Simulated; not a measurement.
# Ge2Gd2Ti2, PBE: a self-consistent calculation at fixed positions

Program: an electronic-structure code (development build), plane waves with its own PAW datasets. The cell is a crystal's, with a point defect. It was generated, and needn't be a real material.

## Input

Lengths are in Å, energies in eV and positions fractional. Keys for the starting density, mixing and convergence are left out.

```yaml
crystal:
  lattice:
    - [0.003765, 4.231329, 0.034736]
    - [4.245037, 0.003765, -0.00494]
    - [2.133792, 2.051518, -7.784003]
  atoms:
    - { symbol: Ge, position: [0.12082, 0.097671, 0.752818] }
    - { symbol: Gd, position: [0.850407, 0.864497, 0.264573] }
    - { symbol: Ti, position: [0.50486, 0.946909, 0.003574] }
    - { symbol: Ti, position: [0.991852, 0.446255, 0.995101] }
    - { symbol: Ge, position: [0.366984, 0.341397, 0.363639] }
    - { symbol: Gd, position: [0.656168, 0.678025, 0.654108] }
kpoints:
  mp_grid: { grid: [5, 5, 3], shift: [0.0, 0.0, 0.0] }
magnetization:
  spin_polarized: false
scf:
  occupations: { method: fermi_dirac }
  lower_state_search: "off"
hamiltonian:
  pseudopotentials: { kind: paw }
  xc: pbe
basis:
  ecutwfc: 420
```

## Result

- Free energy: -32240.8229 eV per cell, -5373.4705 eV per atom (its zero depends on the PAW datasets)
- Energy extrapolated to zero smearing: -32240.0218 eV per cell
- Valence electrons: 88
- k-points at the start of the run: 38
- Spin: not polarised

Electrons near each atom are the smooth valence density's integral over a sphere (radii in Å: Ge 1.40, Gd 1.40, Ti 1.40). The spheres may overlap, only waves up to 11 Å⁻¹ are summed, and the values aren't ionic charges.

| Atom | Electrons |
|---|---|
| Ge 1 | 12.98 |
| Gd 2 | 16.07 |
| Ti 3 | 10.73 |
| Ti 4 | 10.74 |
| Ge 5 | 12.77 |
| Gd 6 | 15.86 |

Long-wave Fourier components of the smooth valence density, as its integral over the cell times exp(-iG·r), in electrons:

| h k l | d, Å | Re | Im |
|---|---|---|---|
| 0 0 1 | 7.798 | 2.92 | 0.47 |
| 1 0 0 | 4.101 | 1.04 | 6.10 |
| 0 1 1 | 4.098 | 6.25 | -1.44 |
| 0 1 0 | 4.093 | 6.04 | 5.61 |
| 1 0 1 | 4.066 | 11.5 | -0.30 |
| 0 0 2 | 3.899 | -12.3 | 2.02 |
| 1 0 -1 | 3.309 | 4.89 | -1.77 |
| 0 1 2 | 3.292 | 3.83 | -5.05 |
| 0 1 -1 | 3.284 | 6.28 | -1.69 |
| 1 0 2 | 3.255 | 4.08 | -2.24 |
| 1 1 1 | 2.999 | 25.5 | -5.28 |
| 1 -1 0 | 2.994 | 26.3 | 4.05 |
| 1 1 0 | 2.809 | -20.5 | -3.71 |
| 1 -1 -1 | 2.808 | -25.1 | 4.01 |

This state isn't known to be the ground state.
